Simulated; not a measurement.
# F6MoNa, PBE: a self-consistent calculation at fixed positions

Program: an electronic-structure code (development build), plane waves with its own PAW datasets. The cell is strained, with displaced atoms. It was generated, and needn't be a real material.

## Input

Lengths are in Å, energies in eV and positions fractional. Keys for the starting density, mixing and convergence are left out.

```yaml
crystal:
  lattice:
    - [0.047338, 4.114011, 4.175557]
    - [4.249563, -0.004815, 4.227711]
    - [4.201111, 4.117712, 0.043637]
  atoms:
    - { symbol: F, position: [0.789778, 0.202723, 0.218169] }
    - { symbol: F, position: [0.2178, 0.785908, 0.206426] }
    - { symbol: F, position: [0.209105, 0.792268, 0.780045] }
    - { symbol: F, position: [0.783329, 0.213457, 0.793096] }
    - { symbol: F, position: [0.209868, 0.213825, 0.795489] }
    - { symbol: F, position: [0.765923, 0.791673, 0.231677] }
    - { symbol: Mo, position: [0.018335, 0.011587, 0.987123] }
    - { symbol: Na, position: [0.486039, 0.49513, 0.504651] }
kpoints:
  mp_grid: { grid: [4, 4, 4], shift: [0.5, 0.5, 0.5] }
magnetization:
  spin_polarized: true
  magnetic_field: 14.62
scf:
  occupations: { method: fermi_dirac }
hamiltonian:
  pseudopotentials: { kind: paw }
  xc: pbe
basis:
  ecutwfc: 420
```

## Result

- Free energy: -11294.7610 eV per cell, -1411.8451 eV per atom (its zero depends on the PAW datasets)
- Energy extrapolated to zero smearing: -11294.6752 eV per cell
- Valence electrons: 65
- k-points at the start of the run: 32
- Spin: collinear
- Total spin moment of the cell: about 1.0 μB

Electrons near each atom are the smooth valence density's integral over a sphere (radii in Å: F 0.96, Mo 1.40, Na 1.40). The spheres may overlap, only waves up to 11 Å⁻¹ are summed, and the values aren't ionic charges. The spin moments are the program's own, from other spheres that don't overlap.

| Atom | Electrons | Spin moment, μB |
|---|---|---|
| F 1 | 6.82 | 0.03 |
| F 2 | 6.86 | 0.03 |
| F 3 | 6.80 | 0.03 |
| F 4 | 6.82 | 0.02 |
| F 5 | 6.94 | 0.03 |
| F 6 | 6.72 | 0.01 |
| Mo 7 | 15.62 | 0.38 |
| Na 8 | 8.24 | 0.00 |

Long-wave Fourier components of the smooth valence density, as the integral over the cell of the density times exp(-iG·r), in electrons:

| h k l | d, Å | Re | Im |
|---|---|---|---|
| 0 1 0 | 4.850 | 12.3 | -0.84 |
| 1 1 1 | 4.843 | 11.6 | -1.60 |
| 0 0 1 | 4.777 | 11.1 | 0.72 |
| 1 0 0 | 4.771 | 10.7 | -1.49 |
| 0 1 1 | 4.201 | 30.7 | -1.39 |
| 1 1 0 | 4.179 | 30.3 | -1.35 |
| 1 0 1 | 4.118 | 30.7 | 0.13 |
| 1 2 1 | 2.997 | 5.54 | -0.48 |
| 1 -1 0 | 2.941 | 5.55 | 1.25 |
| 1 1 2 | 2.941 | 5.41 | -1.32 |
| 0 1 -1 | 2.936 | 5.37 | -1.30 |
| 2 1 1 | 2.930 | 4.79 | -0.61 |
| 1 0 -1 | 2.929 | 4.82 | -2.32 |
| 0 2 1 | 2.544 | -2.12 | -1.18 |

This state isn't known to be the ground state.
